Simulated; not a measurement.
# O2Gd2S, PBE: a self-consistent calculation at fixed positions

Program: an electronic-structure code (development build), plane waves with its own PAW datasets. The cell is strained, with displaced atoms. It was generated, and needn't be a real material.

## Input

Lengths are in Å, energies in eV and positions fractional. Keys for the starting density, mixing and convergence are left out.

```yaml
crystal:
  lattice:
    - [1.883155, 3.347437, 0.01752]
    - [-1.962637, 3.393326, -0.056217]
    - [0.1276, -0.038662, 6.580028]
  atoms:
    - { symbol: O, position: [0.288621, 0.364904, 0.343775] }
    - { symbol: O, position: [0.619787, 0.699579, 0.622035] }
    - { symbol: Gd, position: [0.648731, 0.691473, 0.266616], spin: 7, spin_axis: [0.01939, -0.00587, 0.99979] }
    - { symbol: Gd, position: [0.325241, 0.312996, 0.714618], spin: -7, spin_axis: [0.01939, -0.00587, 0.99979] }
    - { symbol: S, position: [0.942569, 0.041116, 0.011288] }
kpoints:
  mp_grid: { grid: [5, 5, 3], shift: [0.0, 0.5, 0.5] }
magnetization:
  noncollinear: true
  spin_orbit: false
scf:
  occupations: { method: fermi_dirac }
hamiltonian:
  pseudopotentials: { kind: paw }
  xc: pbe
basis:
  ecutwfc: 420
```

## Result

- Free energy: -20711.7106 eV per cell, -4142.3421 eV per atom (its zero depends on the PAW datasets)
- Energy extrapolated to zero smearing: -20711.7106 eV per cell
- Valence electrons: 54
- k-points at the start of the run: 38
- Spin: spinor wavefunctions
- Total spin moment of the cell: about (0.0, 0.0, 0.0) μB

Electrons near each atom are the smooth valence density's integral over a sphere (radii in Å: O 0.95, Gd 1.40, S 1.32). The spheres may overlap, only waves up to 11 Å⁻¹ are summed, and the values aren't ionic charges. The spin moments are the program's own, under a smooth weight round each atom that overlaps its neighbours', so an atom can show some of a neighbour's spin and they needn't add up to the total.

| Atom | Electrons | Spin moment (x, y, z), μB |
|---|---|---|
| O 1 | 5.71 | 0.00, 0.00, 0.16 |
| O 2 | 5.71 | 0.00, 0.00, -0.13 |
| Gd 3 | 15.87 | 0.13, -0.04, 6.63 |
| Gd 4 | 15.77 | -0.13, 0.04, -6.64 |
| S 5 | 5.48 | 0.00, 0.00, 0.01 |

Long-wave Fourier components of the smooth valence density, as the integral over the cell of the density times exp(-iG·r), in electrons:

| h k l | d, Å | Re | Im |
|---|---|---|---|
| 0 0 1 | 6.576 | -7.19 | -1.50 |
| 0 1 0 | 3.372 | -10.2 | 0.31 |
| 1 1 0 | 3.369 | -15.2 | -1.02 |
| 1 0 0 | 3.305 | -13.6 | -1.26 |
| 0 0 2 | 3.288 | -19.7 | -3.27 |
| 0 1 -1 | 3.050 | -6.58 | -2.01 |
| 1 1 -1 | 3.012 | 18.2 | 0.69 |
| 1 0 1 | 2.986 | 18.8 | 2.33 |
| 1 1 1 | 2.986 | -2.86 | -0.02 |
| 0 1 1 | 2.954 | 19.5 | 0.34 |
| 1 0 -1 | 2.921 | -4.29 | 2.36 |
| 0 1 -2 | 2.402 | 7.06 | 0.71 |
| 1 1 -2 | 2.366 | 13.4 | -0.78 |
| 1 0 2 | 2.364 | 11.3 | 4.45 |

This state isn't known to be the ground state.
